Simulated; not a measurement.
# GaMn3C, BLYP: a self-consistent calculation at fixed positions

Program: an electronic-structure code (development build), plane waves with its own PAW datasets. The cell is strained, with displaced atoms. It was generated, and needn't be a real material.

## Input

Lengths are in Å, energies in eV and positions fractional. Keys for the starting density, mixing and convergence are left out.

```yaml
crystal:
  lattice:
    - [3.832532, -0.195663, -0.169656]
    - [-0.195663, 3.838102, 0.02811]
    - [-0.169656, 0.02811, 3.711995]
  atoms:
    - { symbol: Ga, position: [0.999553, 0.995265, 0.00246] }
    - { symbol: Mn, position: [0.00619, 0.494995, 0.500743] }
    - { symbol: Mn, position: [0.502072, 0.001142, 0.499331] }
    - { symbol: Mn, position: [0.488254, 0.508333, 0.005024] }
    - { symbol: C, position: [0.50075, 0.505386, 0.501836] }
kpoints:
  mp_grid: { grid: [5, 5, 5], shift: [0.5, 0.5, 0.0] }
magnetization:
  spin_polarized: false
scf:
  occupations: { method: cold, width: 0.1231 }
  lower_state_search: "off"
hamiltonian:
  pseudopotentials: { kind: paw }
  xc: blyp
basis:
  ecutwfc: 420
```

## Result

- Free energy: -15762.2268 eV per cell, -3152.4454 eV per atom (its zero depends on the PAW datasets)
- Energy extrapolated to zero smearing: -15762.2280 eV per cell
- Valence electrons: 62
- k-points at the start of the run: 63
- Spin: not polarised

Electrons near each atom are the smooth valence density's integral over a sphere (radii in Å: Ga 1.40, Mn 1.40, C 1.06). The spheres may overlap, only waves up to 11 Å⁻¹ are summed, and the values aren't ionic charges.

| Atom | Electrons |
|---|---|
| Ga 1 | 12.36 |
| Mn 2 | 15.32 |
| Mn 3 | 15.29 |
| Mn 4 | 15.48 |
| C 5 | 4.45 |

Long-wave Fourier components of the smooth valence density, as its integral over the cell times exp(-iG·r), in electrons:

| h k l | d, Å | Re | Im |
|---|---|---|---|
| 0 1 0 | 3.823 | -4.51 | 0.57 |
| 1 0 0 | 3.806 | -4.50 | -1.15 |
| 0 0 1 | 3.701 | -4.44 | -0.49 |
| 1 -1 0 | 2.845 | 0.93 | 1.90 |
| 1 0 -1 | 2.780 | 1.04 | -0.71 |
| 0 1 1 | 2.670 | 0.97 | 1.13 |
| 0 1 -1 | 2.648 | 0.93 | 0.99 |
| 1 1 0 | 2.571 | 0.90 | 0.66 |
| 1 0 1 | 2.543 | 0.91 | -0.20 |
| 1 -1 -1 | 2.339 | 32.0 | 0.55 |
| 1 -1 1 | 2.180 | 30.2 | -0.20 |
| 1 1 -1 | 2.167 | 30.1 | 0.60 |
| 1 1 1 | 2.059 | 28.7 | -0.11 |
| 0 2 0 | 1.911 | 29.1 | -0.08 |

This state isn't known to be the ground state.
